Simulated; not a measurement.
# Ir6Ti2, a composed functional: a self-consistent calculation at fixed positions

Program: an electronic-structure code (development build), plane waves with its own PAW datasets. The cell is strained, with displaced atoms. It was generated, and needn't be a real material.

## Input

Lengths are in Å, energies in eV and positions fractional. Keys for the starting density, mixing and convergence are left out.

```yaml
crystal:
  lattice:
    - [3.945961, 0.031621, -3.843862]
    - [0.004509, 3.810975, -0.027112]
    - [3.846773, -0.022603, 3.744674]
  atoms:
    - { symbol: Ir, position: [0.248548, 0.488035, 0.753116] }
    - { symbol: Ir, position: [0.755122, 0.48749, 0.244401] }
    - { symbol: Ir, position: [0.001379, 0.013985, 0.511861] }
    - { symbol: Ir, position: [0.495373, 0.981176, 0.990034] }
    - { symbol: Ir, position: [0.261691, 0.506637, 0.247516] }
    - { symbol: Ir, position: [0.754162, 0.484927, 0.749364] }
    - { symbol: Ti, position: [0.995328, 0.996334, 0.004139] }
    - { symbol: Ti, position: [0.493464, 0.015292, 0.513578] }
kpoints:
  mp_grid: { grid: [3, 5, 4], shift: [0.0, 0.0, 0.0] }
magnetization:
  spin_polarized: false
scf:
  occupations: { method: gaussian, width: 0.058 }
  lower_state_search: "off"
hamiltonian:
  pseudopotentials: { kind: paw }
  xc: { exchange: { b88: 0.69, pbe: 0.31 }, correlation: lda }
basis:
  ecutwfc: 420
```

## Result

- Free energy: -77370.8619 eV per cell, -9671.3577 eV per atom (its zero depends on the PAW datasets)
- Energy extrapolated to zero smearing: -77370.8553 eV per cell
- Valence electrons: 126
- k-points at the start of the run: 31
- Spin: not polarised

Electrons near each atom are the smooth valence density's integral over a sphere (radii in Å: Ir 1.40, Ti 1.40). The spheres may overlap, only waves up to 11 Å⁻¹ are summed, and the values aren't ionic charges.

| Atom | Electrons |
|---|---|
| Ir 1 | 16.34 |
| Ir 2 | 16.25 |
| Ir 3 | 16.30 |
| Ir 4 | 16.32 |
| Ir 5 | 16.27 |
| Ir 6 | 16.34 |
| Ti 7 | 11.36 |
| Ti 8 | 11.36 |

Long-wave Fourier components of the smooth valence density, as the integral over the cell of the density times exp(-iG·r), in electrons:

| h k l | d, Å | Re | Im |
|---|---|---|---|
| 1 0 0 | 5.506 | -0.07 | -0.63 |
| 0 0 1 | 5.366 | 0.99 | 2.55 |
| 1 0 1 | 3.895 | -6.88 | 0.43 |
| 0 1 0 | 3.811 | -6.90 | -2.79 |
| 1 0 -1 | 3.793 | -6.91 | 0.23 |
| 1 1 0 | 3.151 | 1.60 | -1.81 |
| 0 1 -1 | 3.120 | -2.10 | 1.07 |
| 1 -1 0 | 3.116 | -1.31 | 0.86 |
| 0 1 1 | 3.094 | 0.79 | 4.88 |
| 2 0 0 | 2.753 | -4.56 | 3.61 |
| 1 1 1 | 2.727 | -4.31 | -2.71 |
| 1 -1 1 | 2.721 | -4.55 | 0.69 |
| 1 1 -1 | 2.708 | -4.43 | 1.79 |
| 0 0 2 | 2.683 | -4.69 | -2.34 |

This state isn't known to be the ground state.
